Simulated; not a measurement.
# Si2ThMn2, r2SCAN: a self-consistent calculation at fixed positions

Program: an electronic-structure code (development build), plane waves with its own PAW datasets. The cell matches entry 1537717 of the Crystallography Open Database, at 0.965 times its volume per atom.

## Input

Lengths are in Å, energies in eV and positions fractional. Keys for the starting density, mixing and convergence are left out.

```yaml
crystal:
  lattice:
    - [-1.97549328, 1.97549328, 5.16108738]
    - [1.97549328, -1.97549328, 5.16108738]
    - [1.97549328, 1.97549328, -5.16108738]
  atoms:
    - { symbol: Si, position: [0.3786, 0.3786, 0.0], spin: 0.0 }
    - { symbol: Si, position: [0.6214, 0.6214, 0.0], spin: 0.0 }
    - { symbol: Th, position: [0.0, 0.0, 0.0], spin: 0.0 }
    - { symbol: Mn, position: [0.75, 0.25, 0.5], spin: 4.5 }
    - { symbol: Mn, position: [0.25, 0.75, 0.5], spin: -4.5 }
kpoints:
  mp_grid: { grid: [5, 5, 6], shift: [0.0, 0.0, 0.0] }
magnetization:
  spin_polarized: true
scf:
  occupations: { method: gaussian, width: 0.0191 }
hamiltonian:
  pseudopotentials: { kind: paw }
  xc: r2scan
basis:
  ecutwfc: 500
```

## Result

- Free energy: -22333.5482 eV per cell, -4466.7096 eV per atom (its zero depends on the PAW datasets)
- Energy extrapolated to zero smearing: -22333.5480 eV per cell
- Valence electrons: 50
- k-points at the start of the run: 48
- Spin: collinear
- Total spin moment of the cell: about -4.1 μB

Electrons near each atom are the smooth valence density's integral over a sphere (radii in Å: Si 1.40, Th 1.40, Mn 1.40). The spheres may overlap, only waves up to 11 Å⁻¹ are summed, and the values aren't ionic charges. The spin moments are the program's own, from other spheres that don't overlap.

| Atom | Electrons | Spin moment, μB |
|---|---|---|
| Si 1 | 3.88 | 0.09 |
| Si 2 | 3.88 | 0.09 |
| Th 3 | 8.59 | 0.07 |
| Mn 4 | 14.84 | -2.18 |
| Mn 5 | 14.84 | -2.17 |

Long-wave Fourier components of the smooth valence density, as its integral over the cell times exp(-iG·r), in electrons:

| h k l | d, Å | Re | Im |
|---|---|---|---|
| 1 1 -1 | 5.161 | -18.1 | 0.00 |
| 0 1 0 | 3.690 | 2.92 | 0.00 |
| 0 1 -1 | 3.690 | 2.92 | 0.00 |
| 1 0 0 | 3.690 | 2.92 | 0.00 |
| 1 0 -1 | 3.690 | 2.92 | 0.00 |
| 0 0 1 | 2.794 | -15.0 | 0.00 |
| 1 -1 0 | 2.794 | -15.0 | 0.00 |
| 2 1 -2 | 2.595 | 3.54 | 0.00 |
| 1 2 -2 | 2.595 | 3.54 | 0.00 |
| 1 2 -1 | 2.595 | 3.55 | 0.00 |
| 2 1 -1 | 2.595 | 3.55 | 0.00 |
| 2 2 -2 | 2.580 | 20.0 | 0.00 |
| 0 2 -1 | 2.457 | 20.3 | 0.00 |
| 1 1 0 | 2.457 | 20.3 | 0.00 |

This state isn't known to be the ground state.
